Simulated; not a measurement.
# H7Cl2N4Zn, r2SCAN: a self-consistent calculation at fixed positions

Program: an electronic-structure code (development build), plane waves with its own PAW datasets. The cell is a crystal's, with a point defect. It was generated, and needn't be a real material.

## Input

Lengths are in Å, energies in eV and positions fractional. Keys for the starting density, mixing and convergence are left out.

```yaml
crystal:
  lattice:
    - [4.633998, 4.082707, -0.042248]
    - [4.657474, -4.109354, -0.015821]
    - [1.168565, 0.01, -4.079977]
  atoms:
    - { symbol: H, position: [0.316769, 0.000318, 0.490582] }
    - { symbol: H, position: [0.997554, 0.680698, 0.545522] }
    - { symbol: H, position: [0.994072, 0.315278, 0.472049] }
    - { symbol: Cl, position: [0.288582, 0.282668, 0.00692] }
    - { symbol: Cl, position: [0.718962, 0.712895, 0.024385] }
    - { symbol: "N", position: [0.237865, 0.854612, 0.608927] }
    - { symbol: "N", position: [0.13554, 0.75229, 0.38804] }
    - { symbol: "N", position: [0.767512, 0.15147, 0.380827] }
    - { symbol: "N", position: [0.857156, 0.244789, 0.605516] }
    - { symbol: H, position: [0.379691, 0.734266, 0.690259] }
    - { symbol: H, position: [0.260848, 0.618845, 0.350674] }
    - { symbol: H, position: [0.617025, 0.257012, 0.339973] }
    - { symbol: H, position: [0.723156, 0.400423, 0.668324] }
    - { symbol: Zn, position: [0.990094, 0.004403, 0.99883] }
kpoints:
  mp_grid: { grid: [3, 3, 5], shift: [0.0, 0.5, 0.0] }
magnetization:
  spin_polarized: false
scf:
  occupations: { method: cold, width: 0.0107 }
  lower_state_search: "off"
hamiltonian:
  pseudopotentials: { kind: paw }
  xc: r2scan
basis:
  ecutwfc: 500
```

## Result

- Free energy: -7146.0465 eV per cell, -510.4319 eV per atom (its zero depends on the PAW datasets)
- Energy extrapolated to zero smearing: -7146.0464 eV per cell
- Valence electrons: 53
- k-points at the start of the run: 23
- Spin: not polarised

Electrons near each atom are the smooth valence density's integral over a sphere (radii in Å: H 0.66, Cl 1.28, N 1.02, Zn 1.40). The spheres may overlap, only waves up to 11 Å⁻¹ are summed, and the values aren't ionic charges.

| Atom | Electrons |
|---|---|
| H 1 | 0.88 |
| H 2 | 0.91 |
| H 3 | 0.97 |
| Cl 4 | 6.19 |
| Cl 5 | 6.19 |
| N 6 | 5.25 |
| N 7 | 5.31 |
| N 8 | 5.04 |
| N 9 | 5.29 |
| H 10 | 0.75 |
| H 11 | 0.86 |
| H 12 | 0.83 |
| H 13 | 0.65 |
| Zn 14 | 11.07 |

Long-wave Fourier components of the smooth valence density, as its integral over the cell times exp(-iG·r), in electrons:

| h k l | d, Å | Re | Im |
|---|---|---|---|
| 0 1 0 | 6.054 | 12.5 | -0.24 |
| 1 0 0 | 6.011 | 14.6 | 0.09 |
| 1 1 0 | 4.458 | 15.1 | -0.22 |
| 1 -1 0 | 4.096 | 4.87 | -0.35 |
| 0 0 1 | 4.072 | 3.95 | -1.11 |
| 1 0 1 | 3.725 | 4.02 | 1.11 |
| 0 1 1 | 3.715 | 4.70 | -0.19 |
| 1 1 1 | 3.544 | -1.59 | 1.68 |
| 0 1 -1 | 3.121 | 3.56 | -0.41 |
| 1 0 -1 | 3.103 | 1.32 | 1.04 |
| 0 2 0 | 3.027 | -7.79 | -0.67 |
| 2 0 0 | 3.005 | -6.12 | 1.79 |
| 1 -1 1 | 2.897 | 23.7 | 0.69 |
| 1 -1 -1 | 2.878 | 22.9 | 1.50 |

This state isn't known to be the ground state.
